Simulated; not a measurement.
# CrCl2, a composed functional: a self-consistent calculation at fixed positions

Program: an electronic-structure code (development build), plane waves with its own PAW datasets. The cell is a known structure type with other elements put in, at an estimated volume. It was generated, and needn't be a real material.

## Input

Lengths are in Å, energies in eV and positions fractional. Keys for the starting density, mixing and convergence are left out.

```yaml
crystal:
  lattice:
    - [3.52210202, 0.0, 0.0]
    - [-1.76105051, 3.05023216, 0.0]
    - [0.0, -2.03348512, 5.74251473]
  atoms:
    - { symbol: Cr, position: [0.0, 0.0, 0.0] }
    - { symbol: Cl, position: [0.25, 0.5, 0.75] }
    - { symbol: Cl, position: [0.75, 0.5, 0.25] }
kpoints:
  mp_grid: { grid: [6, 6, 3], shift: [0.0, 0.5, 0.0] }
magnetization:
  spin_polarized: false
scf:
  occupations: { method: gaussian, width: 0.0245 }
  lower_state_search: "off"
hamiltonian:
  pseudopotentials: { kind: paw }
  xc: { exchange: rpbe, correlation: none }
basis:
  ecutwfc: 420
```

## Result

- Free energy: -5484.1869 eV per cell, -1828.0623 eV per atom (its zero depends on the PAW datasets)
- Energy extrapolated to zero smearing: -5484.1855 eV per cell
- Valence electrons: 28
- k-points at the start of the run: 33
- Spin: not polarised

Electrons near each atom are the smooth valence density's integral over a sphere (radii in Å: Cr 1.40, Cl 1.28). The spheres may overlap, only waves up to 11 Å⁻¹ are summed, and the values aren't ionic charges.

| Atom | Electrons |
|---|---|
| Cr 1 | 13.08 |
| Cl 2 | 6.26 |
| Cl 3 | 6.26 |

Long-wave Fourier components of the smooth valence density, as the integral over the cell of the density times exp(-iG·r), in electrons:

| h k l | d, Å | Re | Im |
|---|---|---|---|
| 0 0 1 | 5.742 | 12.2 | 0.00 |
| 1 0 0 | 3.003 | 9.35 | 0.00 |
| 1 -1 0 | 3.003 | 9.35 | 0.00 |
| 0 1 -1 | 3.003 | 9.36 | 0.00 |
| 1 0 -1 | 2.875 | 2.52 | 0.00 |
| 1 -1 1 | 2.875 | 2.52 | 0.00 |
| 0 1 0 | 2.875 | 2.52 | 0.00 |
| 0 0 2 | 2.871 | 2.53 | 0.00 |
| 0 1 -2 | 2.489 | 13.2 | 0.00 |
| 1 0 1 | 2.489 | 13.2 | 0.00 |
| 1 -1 -1 | 2.489 | 13.2 | 0.00 |
| 0 1 1 | 2.284 | 7.53 | 0.00 |
| 1 0 -2 | 2.284 | 7.54 | 0.00 |
| 1 -1 2 | 2.284 | 7.54 | 0.00 |

This state isn't known to be the ground state. Spin polarisation was switched off, and a magnetic state may lie much lower.
